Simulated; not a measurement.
# Ba12Sb4F11Cl, r2SCAN: a self-consistent calculation at fixed positions

Program: an electronic-structure code (development build), plane waves with its own PAW datasets. The cell is a crystal's, with a point defect. It was generated, and needn't be a real material.

## Input

Lengths are in Å, energies in eV and positions fractional. Keys for the starting density, mixing and convergence are left out.

```yaml
crystal:
  lattice:
    - [0.011697, 8.699239, -0.013211]
    - [7.383991, -2.164939, 0.00128]
    - [-1.09104, 2.190791, -11.524641]
  atoms:
    - { symbol: Ba, position: [0.31167, 0.806827, 0.556286] }
    - { symbol: Ba, position: [0.798264, 0.770351, 0.5656] }
    - { symbol: Ba, position: [0.181056, 0.197941, 0.43704] }
    - { symbol: Ba, position: [0.688078, 0.201677, 0.450336] }
    - { symbol: Ba, position: [0.299961, 0.355696, 0.099496] }
    - { symbol: Ba, position: [0.794255, 0.343796, 0.089536] }
    - { symbol: Ba, position: [0.185198, 0.647811, 0.89837] }
    - { symbol: Ba, position: [0.703697, 0.652624, 0.890566] }
    - { symbol: Ba, position: [0.064404, 0.099988, 0.798016] }
    - { symbol: Ba, position: [0.574289, 0.107332, 0.798008] }
    - { symbol: Ba, position: [0.405758, 0.892953, 0.218757] }
    - { symbol: Ba, position: [0.931474, 0.906178, 0.206636] }
    - { symbol: Sb, position: [0.053848, 0.547908, 0.31467] }
    - { symbol: Sb, position: [0.557683, 0.581347, 0.321685] }
    - { symbol: Sb, position: [0.435313, 0.435998, 0.684105] }
    - { symbol: Sb, position: [0.937005, 0.437121, 0.683834] }
    - { symbol: F, position: [0.104021, 0.971631, 0.604764] }
    - { symbol: F, position: [0.594416, 0.978532, 0.600321] }
    - { symbol: F, position: [0.405842, 0.027315, 0.416795] }
    - { symbol: F, position: [0.917938, 0.038034, 0.414221] }
    - { symbol: F, position: [0.217913, 0.080154, 0.191364] }
    - { symbol: F, position: [0.726597, 0.060963, 0.200081] }
    - { symbol: F, position: [0.283407, 0.90939, 0.811694] }
    - { symbol: F, position: [0.769646, 0.92041, 0.792766] }
    - { symbol: F, position: [0.072765, 0.298488, 0.989021] }
    - { symbol: F, position: [0.577868, 0.312396, 0.975623] }
    - { symbol: Cl, position: [0.426843, 0.688976, 0.013021] }
    - { symbol: F, position: [0.917464, 0.694856, 0.003389] }
kpoints:
  mp_grid: { grid: [3, 3, 2], shift: [0.0, 0.0, 0.0] }
magnetization:
  spin_polarized: false
scf:
  occupations: { method: fermi_dirac }
  lower_state_search: "off"
hamiltonian:
  pseudopotentials: { kind: paw }
  xc: r2scan
total_charge: -1
basis:
  ecutwfc: 500
```

## Result

- Free energy: -107598.4828 eV per cell, -3842.8030 eV per atom (its zero depends on the PAW datasets)
- Energy extrapolated to zero smearing: -107598.3813 eV per cell
- Valence electrons: 265
- k-points at the start of the run: 10
- Spin: not polarised

Electrons near each atom are the smooth valence density's integral over a sphere (radii in Å: Ba 1.40, Sb 1.40, F 0.96, Cl 1.28). The spheres may overlap, only waves up to 11 Å⁻¹ are summed, and the values aren't ionic charges.

| Atom | Electrons |
|---|---|
| Ba 1 | 7.41 |
| Ba 2 | 7.36 |
| Ba 3 | 7.40 |
| Ba 4 | 7.38 |
| Ba 5 | 7.47 |
| Ba 6 | 7.40 |
| Ba 7 | 7.52 |
| Ba 8 | 7.51 |
| Ba 9 | 7.43 |
| Ba 10 | 7.45 |
| Ba 11 | 7.47 |
| Ba 12 | 7.42 |
| Sb 13 | 13.17 |
| Sb 14 | 13.15 |
| Sb 15 | 13.17 |
| Sb 16 | 13.19 |
| F 17 | 6.78 |
| F 18 | 6.78 |
| F 19 | 6.80 |
| F 20 | 6.79 |
| F 21 | 6.78 |
| F 22 | 6.75 |
| F 23 | 6.77 |
| F 24 | 6.78 |
| F 25 | 6.76 |
| F 26 | 6.77 |
| Cl 27 | 6.52 |
| F 28 | 6.76 |

Long-wave Fourier components of the smooth valence density, as its integral over the cell times exp(-iG·r), in electrons:

| h k l | d, Å | Re | Im |
|---|---|---|---|
| 0 0 1 | 11.522 | -5.33 | 3.58 |
| 1 0 0 | 8.250 | 1.39 | 0.43 |
| 0 1 0 | 7.354 | 5.87 | 0.04 |
| 1 0 1 | 7.263 | -0.94 | -1.34 |
| 0 1 -1 | 6.482 | -18.2 | -0.02 |
| 1 -1 0 | 6.377 | 0.13 | 1.10 |
| 1 0 -1 | 6.263 | 5.97 | 1.86 |
| 1 -1 1 | 6.128 | 5.31 | -2.78 |
| 0 1 1 | 5.950 | -18.8 | -2.03 |
| 0 0 2 | 5.761 | -14.8 | 2.33 |
| 1 -1 -1 | 5.156 | -2.70 | 0.06 |
| 1 0 2 | 5.111 | -0.69 | -0.02 |
| 1 1 0 | 4.892 | -1.70 | -4.05 |
| 1 -1 2 | 4.782 | -1.49 | -6.48 |

This state isn't known to be the ground state.
